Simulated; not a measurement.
# NaSe, RPBE: a self-consistent calculation at fixed positions

Program: an electronic-structure code (development build), plane waves with its own PAW datasets. The cell is a known structure type with other elements put in, then strained and with its atoms displaced. It was generated, and needn't be a real material.

## Input

Lengths are in Å, energies in eV and positions fractional. Keys for the starting density, mixing and convergence are left out.

```yaml
crystal:
  lattice:
    - [0.00636, 2.938265, 2.936775]
    - [2.941356, -0.000796, 2.943931]
    - [2.941808, 2.945873, -0.001248]
  atoms:
    - { symbol: Na, position: [0.097383, 0.946387, 0.991172] }
    - { symbol: Se, position: [0.294571, 0.234944, 0.145501] }
kpoints:
  mp_grid: { grid: [5, 5, 5], shift: [0.0, 0.0, 0.0] }
magnetization:
  spin_polarized: false
scf:
  occupations: { method: cold, width: 0.03 }
  lower_state_search: "off"
hamiltonian:
  pseudopotentials: { kind: paw }
  xc: rpbe
basis:
  ecutwfc: 420
```

## Result

- Free energy: -6963.3888 eV per cell, -3481.6944 eV per atom (its zero depends on the PAW datasets)
- Energy extrapolated to zero smearing: -6963.3887 eV per cell
- Valence electrons: 25
- k-points at the start of the run: 63
- Spin: not polarised

Electrons near each atom are the smooth valence density's integral over a sphere (radii in Å: Na 1.40, Se 1.40). The spheres may overlap, only waves up to 11 Å⁻¹ are summed, and the values aren't ionic charges.

| Atom | Electrons |
|---|---|
| Na 1 | 8.75 |
| Se 2 | 14.95 |

Long-wave Fourier components of the smooth valence density, as its integral over the cell times exp(-iG·r), in electrons:

| h k l | d, Å | Re | Im |
|---|---|---|---|
| 0 0 1 | 3.399 | 14.1 | -8.95 |
| 0 1 0 | 3.398 | 7.66 | -9.40 |
| 1 1 1 | 3.397 | 1.42 | 8.95 |
| 1 0 0 | 3.387 | 2.44 | -15.3 |
| 1 0 1 | 2.942 | -4.37 | -7.43 |
| 1 1 0 | 2.941 | -4.19 | 0.18 |
| 0 1 1 | 2.938 | -1.74 | -4.80 |
| 0 1 -1 | 2.083 | 12.1 | -2.79 |
| 1 1 2 | 2.082 | 8.86 | 6.41 |
| 1 2 1 | 2.081 | 12.2 | 4.95 |
| 2 1 1 | 2.077 | 11.6 | -2.50 |
| 1 -1 0 | 2.077 | 10.7 | -7.40 |
| 1 0 -1 | 2.077 | 9.11 | -9.92 |
| 1 0 2 | 1.776 | -1.68 | 1.18 |

This state isn't known to be the ground state.
